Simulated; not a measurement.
# Cl8Na4Mn2, PBE: a self-consistent calculation at fixed positions

Program: an electronic-structure code (development build), plane waves with its own PAW datasets. The cell is a crystal's, with a point defect. It was generated, and needn't be a real material.

## Input

Lengths are in Å, energies in eV and positions fractional. Keys for the starting density, mixing and convergence are left out.

```yaml
crystal:
  lattice:
    - [6.852029, 0.001137, -0.004703]
    - [0.001945, 11.634273, -0.035127]
    - [-0.00262, -0.011433, 3.80613]
  atoms:
    - { symbol: Cl, position: [0.128197, 0.196012, 0.00025] }
    - { symbol: Cl, position: [0.877736, 0.812895, 0.012873] }
    - { symbol: Cl, position: [0.628096, 0.307227, 0.021932] }
    - { symbol: Cl, position: [0.36467, 0.693819, 0.022091] }
    - { symbol: Na, position: [0.427146, 0.181967, 0.49542] }
    - { symbol: Na, position: [0.580614, 0.819898, 0.462302] }
    - { symbol: Cl, position: [0.913783, 0.314332, 0.527332] }
    - { symbol: Na, position: [0.082447, 0.686249, 0.503656] }
    - { symbol: Mn, position: [0.000948, 0.997595, 0.94415] }
    - { symbol: Mn, position: [0.516347, 0.506114, 0.035053] }
    - { symbol: Cl, position: [0.244252, 0.957519, 0.534083] }
    - { symbol: Cl, position: [0.745147, 0.048431, 0.465412] }
    - { symbol: Na, position: [0.747675, 0.53874, 0.470669] }
    - { symbol: Cl, position: [0.267586, 0.450106, 0.509427] }
kpoints:
  mp_grid: { grid: [3, 2, 5], shift: [0.5, 0.0, 0.5] }
magnetization:
  spin_polarized: false
scf:
  occupations: { method: fermi_dirac }
  lower_state_search: "off"
hamiltonian:
  pseudopotentials: { kind: paw }
  xc: pbe
basis:
  ecutwfc: 420
```

## Result

- Free energy: -22386.8408 eV per cell, -1599.0601 eV per atom (its zero depends on the PAW datasets)
- Energy extrapolated to zero smearing: -22386.4983 eV per cell
- Valence electrons: 122
- k-points at the start of the run: 16
- Spin: not polarised

Electrons near each atom are the smooth valence density's integral over a sphere (radii in Å: Cl 1.28, Na 1.40, Mn 1.40). The spheres may overlap, only waves up to 11 Å⁻¹ are summed, and the values aren't ionic charges.

| Atom | Electrons |
|---|---|
| Cl 1 | 6.16 |
| Cl 2 | 6.28 |
| Cl 3 | 6.17 |
| Cl 4 | 6.26 |
| Na 5 | 8.28 |
| Na 6 | 8.27 |
| Cl 7 | 6.12 |
| Na 8 | 8.27 |
| Mn 9 | 14.14 |
| Mn 10 | 14.15 |
| Cl 11 | 6.23 |
| Cl 12 | 6.18 |
| Na 13 | 8.44 |
| Cl 14 | 6.13 |

Long-wave Fourier components of the smooth valence density, as its integral over the cell times exp(-iG·r), in electrons:

| h k l | d, Å | Re | Im |
|---|---|---|---|
| 0 1 0 | 11.634 | -0.56 | 2.10 |
| 1 0 0 | 6.852 | -2.53 | 2.50 |
| 1 1 0 | 5.905 | 22.2 | -0.91 |
| 1 -1 0 | 5.903 | 23.0 | -5.09 |
| 0 2 0 | 5.817 | 10.7 | -2.06 |
| 1 2 0 | 4.435 | -7.22 | 4.85 |
| 1 -2 0 | 4.434 | 8.07 | 4.60 |
| 0 3 0 | 3.878 | -5.11 | 2.42 |
| 0 0 1 | 3.806 | -6.04 | -2.20 |
| 0 1 -1 | 3.624 | -1.22 | -8.52 |
| 0 1 1 | 3.611 | 2.97 | 4.67 |
| 2 0 0 | 3.426 | 15.3 | -5.03 |
| 1 3 0 | 3.376 | 30.5 | -7.36 |
| 1 -3 0 | 3.374 | 35.4 | -4.76 |

This state isn't known to be the ground state.
